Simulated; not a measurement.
# Cu2TmGe2, PBE: a self-consistent calculation at fixed positions

Program: an electronic-structure code (development build), plane waves with its own PAW datasets. The cell is strained, with displaced atoms. It was generated, and needn't be a real material.

## Input

Lengths are in Å, energies in eV and positions fractional. Keys for the starting density, mixing and convergence are left out.

```yaml
crystal:
  lattice:
    - [-0.016694, 3.993531, -0.048856]
    - [4.08282, -0.016694, -0.099402]
    - [2.161669, 2.051628, -5.328441]
  atoms:
    - { symbol: Cu, position: [0.386011, 0.382513, 0.238412] }
    - { symbol: Cu, position: [0.631499, 0.604068, 0.762685] }
    - { symbol: Tm, position: [0.987798, 0.002133, 0.003023] }
    - { symbol: Ge, position: [0.735272, 0.236517, 0.50042] }
    - { symbol: Ge, position: [0.245272, 0.754571, 0.499802] }
kpoints:
  mp_grid: { grid: [5, 5, 4], shift: [0.0, 0.0, 0.5] }
magnetization:
  spin_polarized: false
scf:
  occupations: { method: fermi_dirac }
  lower_state_search: "off"
hamiltonian:
  pseudopotentials: { kind: paw }
  xc: pbe
basis:
  ecutwfc: 420
```

## Result

- Free energy: -34753.0737 eV per cell, -6950.6147 eV per atom (its zero depends on the PAW datasets)
- Energy extrapolated to zero smearing: -34752.8731 eV per cell
- Valence electrons: 89
- k-points at the start of the run: 50
- Spin: not polarised

Electrons near each atom are the smooth valence density's integral over a sphere (radii in Å: Cu 1.40, Tm 1.40, Ge 1.40). The spheres may overlap, only waves up to 11 Å⁻¹ are summed, and the values aren't ionic charges.

| Atom | Electrons |
|---|---|
| Cu 1 | 18.82 |
| Cu 2 | 18.82 |
| Tm 3 | 20.80 |
| Ge 4 | 13.07 |
| Ge 5 | 13.07 |

Long-wave Fourier components of the smooth valence density, as the integral over the cell of the density times exp(-iG·r), in electrons:

| h k l | d, Å | Re | Im |
|---|---|---|---|
| 0 0 1 | 5.248 | -1.79 | -0.37 |
| 0 1 1 | 3.866 | -5.75 | -1.48 |
| 1 0 1 | 3.763 | -5.58 | 2.46 |
| 0 1 0 | 3.741 | -5.55 | -1.23 |
| 1 0 0 | 3.702 | -5.89 | 2.56 |
| 1 -1 0 | 2.866 | 24.7 | -2.01 |
| 1 1 1 | 2.840 | 24.9 | -1.45 |
| 0 1 2 | 2.722 | 34.2 | -0.09 |
| 1 0 2 | 2.664 | 30.7 | -0.50 |
| 0 0 2 | 2.624 | 5.35 | -0.39 |
| 1 0 -1 | 2.600 | 32.3 | 0.51 |
| 0 1 -1 | 2.594 | 29.1 | 0.77 |
| 1 1 2 | 2.554 | 32.9 | 1.86 |
| 1 -1 -1 | 2.534 | 31.5 | 2.13 |

This state isn't known to be the ground state. Spin polarisation was switched off, and a magnetic state may lie much lower.
